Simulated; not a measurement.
# Ta2Se4, a composed functional: a self-consistent calculation at fixed positions

Program: an electronic-structure code (development build), plane waves with its own PAW datasets. The cell is a known structure type with other elements put in, at an estimated volume, with no exact symmetry. It was generated, and needn't be a real material.

## Input

Lengths are in Å, energies in eV and positions fractional. Keys for the starting density, mixing and convergence are left out.

```yaml
crystal:
  lattice:
    - [3.54813804, 0.00071966, -0.01832499]
    - [-1.77344539, 3.13095702, -0.06202902]
    - [-0.06676138, -0.29948973, 13.0538609]
  atoms:
    - { symbol: Ta, position: [0.99794, 0.998815, 0.248471] }
    - { symbol: Ta, position: [0.997121, 0.993703, 0.751764] }
    - { symbol: Se, position: [0.342558, 0.66651, 0.384115] }
    - { symbol: Se, position: [0.68063, 0.335969, 0.882055] }
    - { symbol: Se, position: [0.328649, 0.663008, 0.116973] }
    - { symbol: Se, position: [0.666463, 0.335939, 0.614933] }
kpoints:
  mp_grid: { grid: [6, 6, 2], shift: [0.5, 0.0, 0.5] }
magnetization:
  spin_polarized: false
scf:
  occupations: { method: fermi_dirac }
  lower_state_search: "off"
hamiltonian:
  pseudopotentials: { kind: paw }
  xc:
    exchange: { pbe: { weight: 1.0, kappa: 0.566, mu: 0.2203 } }
    correlation: pbe
total_charge: -2
basis:
  ecutwfc: 420
```

## Result

- Free energy: -41690.0467 eV per cell, -6948.3411 eV per atom (its zero depends on the PAW datasets)
- Energy extrapolated to zero smearing: -41690.0459 eV per cell
- Valence electrons: 92
- k-points at the start of the run: 36
- Spin: not polarised

Electrons near each atom are the smooth valence density's integral over a sphere (radii in Å: Ta 1.40, Se 1.40). The spheres may overlap, only waves up to 11 Å⁻¹ are summed, and the values aren't ionic charges.

| Atom | Electrons |
|---|---|
| Ta 1 | 11.19 |
| Ta 2 | 11.19 |
| Se 3 | 15.19 |
| Se 4 | 15.23 |
| Se 5 | 15.22 |
| Se 6 | 15.18 |

Long-wave Fourier components of the smooth valence density, as its integral over the cell times exp(-iG·r), in electrons:

| h k l | d, Å | Re | Im |
|---|---|---|---|
| 0 0 2 | 6.522 | -15.8 | 0.07 |
| 0 0 3 | 4.348 | -1.38 | -0.01 |
| 0 0 4 | 3.261 | -30.5 | -0.59 |
| 0 1 0 | 3.129 | -9.24 | 0.37 |
| 1 0 0 | 3.087 | -8.12 | 0.83 |
| 1 -1 0 | 3.086 | -8.69 | 0.49 |
| 0 1 -1 | 3.075 | -25.1 | 0.05 |
| 1 0 -1 | 3.025 | 27.0 | -0.84 |
| 1 -1 1 | 3.013 | 24.6 | -0.48 |
| 0 1 1 | 3.011 | 24.9 | -0.08 |
| 1 -1 -1 | 2.994 | -26.1 | 0.86 |
| 1 0 1 | 2.983 | -23.8 | 0.63 |
| 0 1 -2 | 2.873 | -14.6 | -0.49 |
| 1 0 -2 | 2.824 | -13.3 | -0.19 |

This state isn't known to be the ground state.
